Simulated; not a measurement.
# CrP, PBE +U: a self-consistent calculation at fixed positions

Program: an electronic-structure code (development build), plane waves with its own PAW datasets. The cell is a known structure type with other elements put in, at an estimated volume. It was generated, and needn't be a real material.

## Input

Lengths are in Å, energies in eV and positions fractional. Keys for the starting density, mixing and convergence are left out.

```yaml
crystal:
  lattice:
    - [0.0, 2.51585043, 2.51585043]
    - [2.51585043, 0.0, 2.51585043]
    - [2.51585043, 2.51585043, 0.0]
  atoms:
    - { symbol: Cr, position: [0.0, 0.0, 0.0], spin: 3.0 }
    - { symbol: P, position: [0.5, 0.5, 0.5] }
kpoints:
  mp_grid: { grid: [6, 6, 6], shift: [0.0, 0.0, 0.0] }
magnetization:
  spin_polarized: true
scf:
  occupations: { method: fermi_dirac, width: 0.075 }
hamiltonian:
  pseudopotentials: { kind: paw }
  xc: pbe
  hubbard:
    projectors: all-electron-ortho-atomic
    sites: [{ species: Cr, l: d, u_eff: 5.91 }]
basis:
  ecutwfc: 420
```

## Result

- Free energy: -4130.5288 eV per cell, -2065.2644 eV per atom (its zero depends on the PAW datasets)
- Energy extrapolated to zero smearing: -4130.5200 eV per cell
- Valence electrons: 19
- k-points at the start of the run: 16
- Spin: collinear
- Total spin moment of the cell: about 3.3 μB

Electrons near each atom are the smooth valence density's integral over a sphere (radii in Å: Cr 1.40, P 1.39). The spheres may overlap, only waves up to 11 Å⁻¹ are summed, and the values aren't ionic charges. The spin moments are the program's own, from other spheres that don't overlap.

| Atom | Electrons | Spin moment, μB |
|---|---|---|
| Cr 1 | 13.29 | 3.48 |
| P 2 | 4.67 | -0.46 |

Eigenvalues of the Hubbard occupation matrices (spin up; spin down):

- Cr 1 3d: 0.74 0.74 0.98 0.98 0.98; 0.04 0.04 0.04 0.17 0.17

Long-wave Fourier components of the smooth valence density, as the integral over the cell of the density times exp(-iG·r), in electrons:

| h k l | d, Å | Re | Im |
|---|---|---|---|
| 0 0 1 | 2.905 | 7.53 | 0.00 |
| 0 1 0 | 2.905 | 7.53 | 0.00 |
| 1 0 0 | 2.905 | 7.53 | 0.00 |
| 1 1 1 | 2.905 | 7.53 | 0.00 |
| 0 1 1 | 2.516 | 9.35 | 0.00 |
| 1 0 1 | 2.516 | 9.35 | 0.00 |
| 1 1 0 | 2.516 | 9.35 | 0.00 |
| 0 1 -1 | 1.779 | 5.87 | 0.00 |
| 1 0 -1 | 1.779 | 5.87 | 0.00 |
| 1 1 2 | 1.779 | 5.87 | 0.00 |
| 1 2 1 | 1.779 | 5.87 | 0.00 |
| 1 -1 0 | 1.779 | 5.87 | 0.00 |
| 2 1 1 | 1.779 | 5.87 | 0.00 |
| 0 1 2 | 1.517 | 4.82 | 0.00 |

This state isn't known to be the ground state.
